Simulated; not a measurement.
# Sb6FeSi, r2SCAN: a self-consistent calculation at fixed positions

Program: an electronic-structure code (development build), plane waves with its own PAW datasets. The cell is a known structure type with other elements put in, at an estimated volume. It was generated, and needn't be a real material.

## Input

Lengths are in Å, energies in eV and positions fractional. Keys for the starting density, mixing and convergence are left out.

```yaml
crystal:
  lattice:
    - [6.579332, 0.0, 0.0]
    - [-3.289666, 5.697876, 0.0]
    - [-3.289666, 1.899292, 5.852322]
  atoms:
    - { symbol: Sb, position: [0.421, 0.981, 0.249] }
    - { symbol: Sb, position: [0.019, 0.191, 0.249] }
    - { symbol: Sb, position: [0.809, 0.579, 0.249] }
    - { symbol: Sb, position: [0.579, 0.019, 0.751] }
    - { symbol: Sb, position: [0.981, 0.809, 0.751] }
    - { symbol: Sb, position: [0.191, 0.421, 0.751] }
    - { symbol: Fe, position: [0.5, 0.5, 0.5] }
    - { symbol: Si, position: [0.0, 0.0, 0.0] }
kpoints:
  mp_grid: { grid: [4, 4, 3], shift: [0.5, 0.5, 0.5] }
magnetization:
  spin_polarized: false
scf:
  occupations: { method: cold, width: 0.0394 }
  lower_state_search: "off"
hamiltonian:
  pseudopotentials: { kind: paw }
  xc: r2scan
basis:
  ecutwfc: 500
```

## Result

- Free energy: -44112.7314 eV per cell, -5514.0914 eV per atom (its zero depends on the PAW datasets)
- Energy extrapolated to zero smearing: -44112.7310 eV per cell
- Valence electrons: 110
- k-points at the start of the run: 24
- Spin: not polarised

Electrons near each atom are the smooth valence density's integral over a sphere (radii in Å: Sb 1.40, Fe 1.40, Si 1.40). The spheres may overlap, only waves up to 11 Å⁻¹ are summed, and the values aren't ionic charges.

| Atom | Electrons |
|---|---|
| Sb 1 | 13.01 |
| Sb 2 | 13.01 |
| Sb 3 | 13.01 |
| Sb 4 | 13.01 |
| Sb 5 | 13.01 |
| Sb 6 | 13.01 |
| Fe 7 | 15.10 |
| Si 8 | 3.93 |

Long-wave Fourier components of the smooth valence density, as its integral over the cell times exp(-iG·r), in electrons:

| h k l | d, Å | Re | Im |
|---|---|---|---|
| 0 0 1 | 5.852 | -11.2 | 0.00 |
| 1 -1 -1 | 5.420 | 0.14 | 0.00 |
| 0 1 0 | 5.420 | 0.15 | 0.00 |
| 1 0 0 | 5.420 | 0.16 | 0.00 |
| 0 1 1 | 4.779 | 8.38 | 0.00 |
| 1 0 -1 | 4.779 | 8.39 | 0.00 |
| 1 -1 0 | 4.779 | 8.38 | 0.00 |
| 1 -1 -2 | 3.477 | 20.6 | 0.00 |
| 0 1 -1 | 3.477 | 20.6 | 0.00 |
| 1 0 1 | 3.477 | 20.6 | 0.00 |
| 1 1 0 | 3.290 | -11.9 | 0.00 |
| 1 -2 -1 | 3.290 | -11.9 | 0.00 |
| 2 -1 -1 | 3.290 | -11.9 | 0.00 |
| 0 1 2 | 2.989 | -18.7 | 0.00 |

This state isn't known to be the ground state.
